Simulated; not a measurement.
# In2Ho2Ag4, PBE: a self-consistent calculation at fixed positions

Program: an electronic-structure code (development build), plane waves with its own PAW datasets. The cell is disordered. It was generated, and needn't be a real material.

## Input

Lengths are in Å, energies in eV and positions fractional. Keys for the starting density, mixing and convergence are left out.

```yaml
crystal:
  lattice:
    - [5.763544, -0.12806, -0.76907]
    - [-1.357179, 5.27185, -1.07569]
    - [0.951806, 1.151131, 5.235194]
  atoms:
    - { symbol: In, position: [0.168905, 0.742305, 0.394726] }
    - { symbol: In, position: [0.456106, 0.498232, 0.171436] }
    - { symbol: Ho, position: [0.989023, 0.182224, 0.516424] }
    - { symbol: Ho, position: [0.927777, 0.579801, 0.93729] }
    - { symbol: Ag, position: [0.547362, 0.345698, 0.60526] }
    - { symbol: Ag, position: [0.582613, 0.988107, 0.207274] }
    - { symbol: Ag, position: [0.139588, 0.110314, 0.007813] }
    - { symbol: Ag, position: [0.568227, 0.814065, 0.745885] }
kpoints:
  mp_grid: { grid: [3, 4, 4], shift: [0.0, 0.5, 0.5] }
magnetization:
  spin_polarized: false
scf:
  occupations: { method: fermi_dirac }
  lower_state_search: "off"
hamiltonian:
  pseudopotentials: { kind: paw }
  xc: pbe
basis:
  ecutwfc: 420
```

## Result

- Free energy: -64191.2584 eV per cell, -8023.9073 eV per atom (its zero depends on the PAW datasets)
- Energy extrapolated to zero smearing: -64190.5578 eV per cell
- Valence electrons: 144
- k-points at the start of the run: 24
- Spin: not polarised

Electrons near each atom are the smooth valence density's integral over a sphere (radii in Å: In 1.40, Ho 1.40, Ag 1.40). The spheres may overlap, only waves up to 11 Å⁻¹ are summed, and the values aren't ionic charges.

| Atom | Electrons |
|---|---|
| In 1 | 11.73 |
| In 2 | 11.74 |
| Ho 3 | 19.06 |
| Ho 4 | 19.05 |
| Ag 5 | 18.14 |
| Ag 6 | 18.18 |
| Ag 7 | 18.17 |
| Ag 8 | 18.11 |

Long-wave Fourier components of the smooth valence density, as its integral over the cell times exp(-iG·r), in electrons:

| h k l | d, Å | Re | Im |
|---|---|---|---|
| 1 0 0 | 5.646 | -5.92 | 4.04 |
| 0 0 1 | 5.438 | 2.79 | 2.59 |
| 0 1 0 | 5.389 | 6.87 | -4.82 |
| 1 -1 0 | 4.461 | 4.39 | 6.76 |
| 1 0 1 | 3.989 | -5.11 | -0.60 |
| 0 1 -1 | 3.865 | -0.17 | 24.3 |
| 1 0 -1 | 3.849 | 19.3 | -4.32 |
| 0 1 1 | 3.792 | -2.91 | 3.69 |
| 1 -1 1 | 3.526 | 8.75 | -3.32 |
| 1 1 0 | 3.506 | -4.34 | -14.1 |
| 1 -1 -1 | 3.377 | -0.40 | -19.1 |
| 1 1 1 | 2.960 | -17.3 | -13.7 |
| 1 1 -1 | 2.933 | -44.0 | 0.30 |
| 2 0 0 | 2.823 | 45.0 | -28.5 |

This state isn't known to be the ground state.
